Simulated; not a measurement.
# Ba2H2Br2, LDA: a self-consistent calculation at fixed positions

Program: an electronic-structure code (development build), plane waves with its own PAW datasets. The cell matches entry 9009158 of the Crystallography Open Database, at 1.028 times its volume per atom.

## Input

Lengths are in Å, energies in eV and positions fractional. Keys for the starting density, mixing and convergence are left out.

```yaml
crystal:
  lattice:
    - [4.60670301, 0.0, 0.0]
    - [0.0, 4.60670301, 0.0]
    - [0.0, 0.0, 7.49749998]
  atoms:
    - { symbol: Ba, position: [0.0, 0.5, 0.175] }
    - { symbol: Ba, position: [0.5, 0.0, 0.825] }
    - { symbol: H, position: [0.0, 0.0, 0.0] }
    - { symbol: H, position: [0.5, 0.5, 0.0] }
    - { symbol: Br, position: [0.0, 0.5, 0.67] }
    - { symbol: Br, position: [0.5, 0.0, 0.33] }
kpoints:
  mp_grid: { grid: [4, 4, 3], shift: [0.5, 0.5, 0.0] }
magnetization:
  spin_polarized: false
scf:
  occupations: { method: cold, width: 0.0118 }
  lower_state_search: "off"
hamiltonian:
  pseudopotentials: { kind: paw }
  xc: lda
basis:
  ecutwfc: 420
```

## Result

- Free energy: -16986.7814 eV per cell, -2831.1302 eV per atom (its zero depends on the PAW datasets)
- Energy extrapolated to zero smearing: -16986.7814 eV per cell
- Valence electrons: 36
- k-points at the start of the run: 6
- Spin: not polarised

Electrons near each atom are the smooth valence density's integral over a sphere (radii in Å: Ba 1.40, H 0.66, Br 1.40). The spheres may overlap, only waves up to 11 Å⁻¹ are summed, and the values aren't ionic charges.

| Atom | Electrons |
|---|---|
| Ba 1 | 7.32 |
| Ba 2 | 7.32 |
| H 3 | 0.62 |
| H 4 | 0.62 |
| Br 5 | 6.05 |
| Br 6 | 6.05 |

Long-wave Fourier components of the smooth valence density, as its integral over the cell times exp(-iG·r), in electrons:

| h k l | d, Å | Re | Im |
|---|---|---|---|
| 0 0 1 | 7.497 | 3.47 | 0.00 |
| 0 1 1 | 3.925 | 0.00 | 1.57 |
| 0 1 -1 | 3.925 | 0.00 | -1.57 |
| 1 0 1 | 3.925 | 0.00 | -1.57 |
| 1 0 -1 | 3.925 | 0.00 | 1.57 |
| 0 0 2 | 3.749 | -8.10 | 0.00 |
| 1 1 0 | 3.257 | -12.8 | 0.00 |
| 1 -1 0 | 3.257 | -12.8 | 0.00 |
| 1 1 1 | 2.988 | 1.25 | 0.00 |
| 1 1 -1 | 2.988 | 1.25 | 0.00 |
| 1 -1 1 | 2.988 | 1.25 | 0.00 |
| 1 -1 -1 | 2.988 | 1.25 | 0.00 |
| 0 1 2 | 2.908 | 0.00 | 9.81 |
| 0 1 -2 | 2.908 | 0.00 | -9.81 |

This state isn't known to be the ground state.
